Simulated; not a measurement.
# Be2Te2NiNaH3, r2SCAN: a self-consistent calculation at fixed positions

Program: an electronic-structure code (development build), plane waves with its own PAW datasets. The cell is a stack of two films. It was generated, and needn't be a real material.

## Input

Lengths are in Å, energies in eV and positions fractional. Keys for the starting density, mixing and convergence are left out.

```yaml
crystal:
  lattice:
    - [3.721972, 0.122053, -0.067781]
    - [-1.105235, -3.476242, 0.031446]
    - [-0.189135, -0.040213, 10.10277]
  atoms:
    - { symbol: Be, position: [0.232855, 0.426268, 0.124439] }
    - { symbol: Be, position: [0.885112, 0.734848, 0.458535] }
    - { symbol: Te, position: [0.908242, 0.749022, 0.208677] }
    - { symbol: Te, position: [0.549701, 0.059563, 0.536714] }
    - { symbol: Ni, position: [0.755205, 0.708545, 0.744014] }
    - { symbol: Na, position: [0.254683, 0.229908, 0.905022] }
    - { symbol: H, position: [0.764986, 0.73463, 0.911883] }
    - { symbol: H, position: [0.76177, 0.207254, 0.746285] }
    - { symbol: H, position: [0.242232, 0.71463, 0.747713] }
kpoints:
  mp_grid: { grid: [5, 5, 2], shift: [0.0, 0.0, 0.0] }
magnetization:
  spin_polarized: false
scf:
  occupations: { method: fermi_dirac }
  lower_state_search: "off"
hamiltonian:
  pseudopotentials: { kind: paw }
  xc: r2scan
basis:
  ecutwfc: 500
```

## Result

- Free energy: -21555.6645 eV per cell, -2395.0738 eV per atom (its zero depends on the PAW datasets)
- Energy extrapolated to zero smearing: -21555.6168 eV per cell
- Valence electrons: 66
- k-points at the start of the run: 26
- Spin: not polarised

Electrons near each atom are the smooth valence density's integral over a sphere (radii in Å: Be 1.31, Te 1.40, Ni 1.38, Na 1.40, H 0.66). The spheres may overlap, only waves up to 11 Å⁻¹ are summed, and the values aren't ionic charges.

| Atom | Electrons |
|---|---|
| Be 1 | 1.97 |
| Be 2 | 2.08 |
| Te 3 | 14.33 |
| Te 4 | 14.34 |
| Ni 5 | 17.69 |
| Na 6 | 8.46 |
| H 7 | 0.64 |
| H 8 | 0.63 |
| H 9 | 0.62 |

Long-wave Fourier components of the smooth valence density, as its integral over the cell times exp(-iG·r), in electrons:

| h k l | d, Å | Re | Im |
|---|---|---|---|
| 0 0 1 | 10.098 | -4.01 | 12.0 |
| 0 0 2 | 5.049 | -13.2 | -5.90 |
| 1 0 0 | 3.509 | -0.04 | 17.1 |
| 0 1 0 | 3.438 | 6.07 | 15.0 |
| 0 0 3 | 3.366 | -16.4 | 4.72 |
| 1 0 -1 | 3.349 | 17.6 | 2.10 |
| 1 0 1 | 3.281 | 4.64 | -18.2 |
| 0 1 1 | 3.261 | -8.44 | -0.66 |
| 0 1 -1 | 3.249 | -9.03 | 0.39 |
| 1 -1 0 | 3.008 | 15.2 | -13.2 |
| 1 0 -2 | 2.927 | -24.4 | -16.9 |
| 1 -1 -1 | 2.910 | 18.3 | -10.1 |
| 1 -1 1 | 2.857 | 12.4 | 6.92 |
| 0 1 2 | 2.850 | 20.1 | -27.5 |

This state isn't known to be the ground state.
